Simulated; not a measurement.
# Ni2Cr4O8, PBE +U: a self-consistent calculation at fixed positions

Program: an electronic-structure code (development build), plane waves with its own PAW datasets. The cell matches entry 2009226 of the Crystallography Open Database, at 1.018 times its volume per atom.

## Input

Lengths are in Å, energies in eV and positions fractional. Keys for the starting density, mixing and convergence are left out.

```yaml
crystal:
  lattice:
    - [0.0, 4.17870216, 4.17870216]
    - [4.17870216, 0.0, 4.17870216]
    - [4.17870216, 4.17870216, 0.0]
  atoms:
    - { symbol: Ni, position: [0.375, 0.375, 0.375], spin: 2.0 }
    - { symbol: Ni, position: [0.625, 0.625, 0.625], spin: 2.0 }
    - { symbol: Cr, position: [0.0, 0.0, 0.5], spin: 3.0 }
    - { symbol: Cr, position: [0.0, 0.5, 0.0], spin: 3.0 }
    - { symbol: Cr, position: [0.0, 0.0, 0.0], spin: 3.0 }
    - { symbol: Cr, position: [0.5, 0.0, 0.0], spin: 3.0 }
    - { symbol: O, position: [0.2386, 0.2385, 0.2385], spin: 0.0 }
    - { symbol: O, position: [0.2156, 0.7615, 0.7614], spin: 0.0 }
    - { symbol: O, position: [0.2385, 0.2386, 0.7844], spin: 0.0 }
    - { symbol: O, position: [0.7615, 0.2156, 0.7615], spin: 0.0 }
    - { symbol: O, position: [0.7844, 0.2385, 0.2385], spin: 0.0 }
    - { symbol: O, position: [0.7615, 0.7614, 0.7615], spin: 0.0 }
    - { symbol: O, position: [0.2385, 0.7844, 0.2386], spin: 0.0 }
    - { symbol: O, position: [0.7614, 0.7615, 0.2156], spin: 0.0 }
kpoints:
  mp_grid: { grid: [4, 4, 4], shift: [0.0, 0.0, 0.0] }
magnetization:
  spin_polarized: true
scf:
  occupations: { method: fermi_dirac, width: 0.0345 }
  lower_state_search: full
hamiltonian:
  pseudopotentials: { kind: paw }
  xc: pbe
  hubbard:
    projectors: all-electron-ortho-atomic
    sites:
      - { species: Cr, l: d, u_eff: 4.44 }
      - { species: Ni, l: d, u_eff: 6.68 }
basis:
  ecutwfc: 420
```

## Result

- Free energy: -29719.9095 eV per cell, -2122.8507 eV per atom (its zero depends on the PAW datasets)
- Energy extrapolated to zero smearing: -29719.9095 eV per cell
- Valence electrons: 140
- k-points at the start of the run: 36 (the crystal's symmetry wasn't imposed)
- Spin: collinear
- Total spin moment of the cell: about 8.0 μB

Electrons near each atom are the smooth valence density's integral over a sphere (radii in Å: Ni 1.38, Cr 1.40, O 0.95). The spheres may overlap, only waves up to 11 Å⁻¹ are summed, and the values aren't ionic charges. The spin moments are the program's own, from other spheres that don't overlap.

| Atom | Electrons | Spin moment, μB |
|---|---|---|
| Ni 1 | 17.55 | -1.69 |
| Ni 2 | 17.55 | -1.69 |
| Cr 3 | 14.00 | 2.49 |
| Cr 4 | 14.01 | 2.50 |
| Cr 5 | 14.00 | 2.49 |
| Cr 6 | 14.01 | 2.50 |
| O 7 | 5.79 | -0.05 |
| O 8 | 5.78 | -0.07 |
| O 9 | 5.78 | -0.07 |
| O 10 | 5.78 | -0.07 |
| O 11 | 5.78 | -0.07 |
| O 12 | 5.78 | -0.07 |
| O 13 | 5.78 | -0.07 |
| O 14 | 5.79 | -0.05 |

Long-wave Fourier components of the smooth valence density, as its integral over the cell times exp(-iG·r), in electrons:

| h k l | d, Å | Re | Im |
|---|---|---|---|
| 0 0 1 | 4.825 | 5.62 | 0.02 |
| 0 1 0 | 4.825 | 5.57 | 0.00 |
| 1 0 0 | 4.825 | 5.57 | 0.00 |
| 1 1 1 | 4.825 | -5.62 | -0.02 |
| 1 1 0 | 4.179 | 0.04 | 0.00 |
| 0 1 -1 | 2.955 | 27.3 | 0.04 |
| 1 0 -1 | 2.955 | 27.3 | 0.04 |
| 1 1 2 | 2.955 | -27.3 | 0.08 |
| 1 2 1 | 2.955 | -27.3 | 0.04 |
| 1 -1 0 | 2.955 | 27.4 | 0.00 |
| 2 1 1 | 2.955 | -27.3 | 0.04 |
| 0 1 2 | 2.520 | 32.6 | -0.05 |
| 0 2 1 | 2.520 | 32.6 | 0.00 |
| 1 0 2 | 2.520 | 32.6 | -0.05 |

This state isn't known to be the ground state.
